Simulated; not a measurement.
# Mg4O4H4F4, r2SCAN: a self-consistent calculation at fixed positions

Program: an electronic-structure code (development build), plane waves with its own PAW datasets. The cell is disordered. It was generated, and needn't be a real material.

## Input

Lengths are in Å, energies in eV and positions fractional. Keys for the starting density, mixing and convergence are left out.

```yaml
crystal:
  lattice:
    - [5.429984, -0.917106, 0.11561]
    - [0.329576, 5.441199, -0.482054]
    - [0.936234, -0.441154, 5.110263]
  atoms:
    - { symbol: Mg, position: [0.355758, 0.838482, 0.273205] }
    - { symbol: Mg, position: [0.816937, 0.880753, 0.496946] }
    - { symbol: Mg, position: [0.618154, 0.396306, 0.247783] }
    - { symbol: Mg, position: [0.930453, 0.416444, 0.64078] }
    - { symbol: O, position: [0.103202, 0.846736, 0.910379] }
    - { symbol: O, position: [0.347443, 0.589797, 0.64354] }
    - { symbol: O, position: [0.2058, 0.380204, 0.929698] }
    - { symbol: O, position: [0.959263, 0.142409, 0.058571] }
    - { symbol: H, position: [0.530686, 0.396663, 0.73516] }
    - { symbol: H, position: [0.577534, 0.179413, 0.566252] }
    - { symbol: H, position: [0.755581, 0.750858, 0.104307] }
    - { symbol: H, position: [0.089083, 0.08304, 0.751132] }
    - { symbol: F, position: [0.01262, 0.599041, 0.150469] }
    - { symbol: F, position: [0.43888, 0.876921, 0.824088] }
    - { symbol: F, position: [0.614951, 0.153464, 0.844279] }
    - { symbol: F, position: [0.295756, 0.216822, 0.539212] }
kpoints:
  mp_grid: { grid: [4, 4, 4], shift: [0.0, 0.5, 0.0] }
magnetization:
  spin_polarized: false
scf:
  occupations: { method: fermi_dirac, width: 0.0227 }
  lower_state_search: "off"
hamiltonian:
  pseudopotentials: { kind: paw }
  xc: r2scan
basis:
  ecutwfc: 500
```

## Result

- Free energy: -13258.1347 eV per cell, -828.6334 eV per atom (its zero depends on the PAW datasets)
- Energy extrapolated to zero smearing: -13258.1277 eV per cell
- Valence electrons: 96
- k-points at the start of the run: 32
- Spin: not polarised

Electrons near each atom are the smooth valence density's integral over a sphere (radii in Å: Mg 1.40, O 0.95, H 0.66, F 0.96). The spheres may overlap, only waves up to 11 Å⁻¹ are summed, and the values aren't ionic charges.

| Atom | Electrons |
|---|---|
| Mg 1 | 8.73 |
| Mg 2 | 8.87 |
| Mg 3 | 8.85 |
| Mg 4 | 8.83 |
| O 5 | 5.39 |
| O 6 | 5.46 |
| O 7 | 5.41 |
| O 8 | 5.40 |
| H 9 | 0.48 |
| H 10 | 0.58 |
| H 11 | 0.57 |
| H 12 | 0.47 |
| F 13 | 6.73 |
| F 14 | 6.72 |
| F 15 | 6.76 |
| F 16 | 6.73 |

Long-wave Fourier components of the smooth valence density, as its integral over the cell times exp(-iG·r), in electrons:

| h k l | d, Å | Re | Im |
|---|---|---|---|
| 0 1 0 | 5.386 | -0.74 | -1.06 |
| 1 0 0 | 5.367 | 0.54 | -4.85 |
| 0 0 1 | 5.045 | 0.09 | 5.84 |
| 1 0 1 | 4.104 | 9.47 | -4.54 |
| 0 1 -1 | 3.972 | -4.76 | -4.07 |
| 1 -1 0 | 3.957 | -12.5 | -0.14 |
| 1 1 0 | 3.664 | 0.27 | 1.32 |
| 1 -1 1 | 3.577 | -20.2 | -4.45 |
| 0 1 1 | 3.448 | 8.69 | 2.91 |
| 1 0 -1 | 3.359 | 0.11 | -4.46 |
| 1 1 1 | 3.022 | 3.02 | -8.58 |
| 1 1 -1 | 2.910 | 10.6 | 7.49 |
| 1 -1 -1 | 2.794 | 0.21 | 2.14 |
| 0 2 0 | 2.693 | -3.12 | 18.1 |

This state isn't known to be the ground state.
